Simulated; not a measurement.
# Ag2YIn, a composed functional: a self-consistent calculation at fixed positions

Program: an electronic-structure code (development build), plane waves with its own PAW datasets. The cell matches entry 1509655 of the Crystallography Open Database, at 0.976 times its volume per atom.

## Input

Lengths are in Å, energies in eV and positions fractional. Keys for the starting density, mixing and convergence are left out.

```yaml
crystal:
  lattice:
    - [0.0, 3.428595, 3.428595]
    - [3.428595, 0.0, 3.428595]
    - [3.428595, 3.428595, 0.0]
  atoms:
    - { symbol: Ag, position: [0.25, 0.25, 0.25] }
    - { symbol: Ag, position: [0.75, 0.75, 0.75] }
    - { symbol: "Y", position: [0.5, 0.5, 0.5] }
    - { symbol: In, position: [0.0, 0.0, 0.0] }
kpoints:
  mp_grid: { grid: [5, 5, 5], shift: [0.0, 0.0, 0.0] }
magnetization:
  spin_polarized: false
scf:
  occupations: { method: fermi_dirac }
  lower_state_search: "off"
hamiltonian:
  pseudopotentials: { kind: paw }
  xc: { exchange: { slater: 0.66, rpw86: 0.34 }, correlation: lda }
basis:
  ecutwfc: 420
```

## Result

- Free energy: -24424.1203 eV per cell, -6106.0301 eV per atom (its zero depends on the PAW datasets)
- Energy extrapolated to zero smearing: -24424.0966 eV per cell
- Valence electrons: 62
- k-points at the start of the run: 10
- Spin: not polarised

Electrons near each atom are the smooth valence density's integral over a sphere (radii in Å: Ag 1.40, Y 1.40, In 1.40). The spheres may overlap, only waves up to 11 Å⁻¹ are summed, and the values aren't ionic charges.

| Atom | Electrons |
|---|---|
| Ag 1 | 18.20 |
| Ag 2 | 18.20 |
| Y 3 | 8.96 |
| In 4 | 11.56 |

Long-wave Fourier components of the smooth valence density, as the integral over the cell of the density times exp(-iG·r), in electrons:

| h k l | d, Å | Re | Im |
|---|---|---|---|
| 0 1 0 | 3.959 | 2.44 | 0.00 |
| 1 0 0 | 3.959 | 2.44 | 0.00 |
| 1 1 1 | 3.959 | 2.44 | 0.00 |
| 0 0 1 | 3.959 | 2.44 | 0.00 |
| 0 1 1 | 3.429 | -13.1 | 0.00 |
| 1 0 1 | 3.429 | -13.1 | 0.00 |
| 1 1 0 | 3.429 | -13.1 | 0.00 |
| 1 2 1 | 2.424 | 30.9 | 0.00 |
| 2 1 1 | 2.424 | 30.9 | 0.00 |
| 0 1 -1 | 2.424 | 30.9 | 0.00 |
| 1 0 -1 | 2.424 | 30.9 | 0.00 |
| 1 1 2 | 2.424 | 30.9 | 0.00 |
| 1 -1 0 | 2.424 | 30.9 | 0.00 |
| 0 1 2 | 2.067 | 1.89 | 0.00 |

This state isn't known to be the ground state.
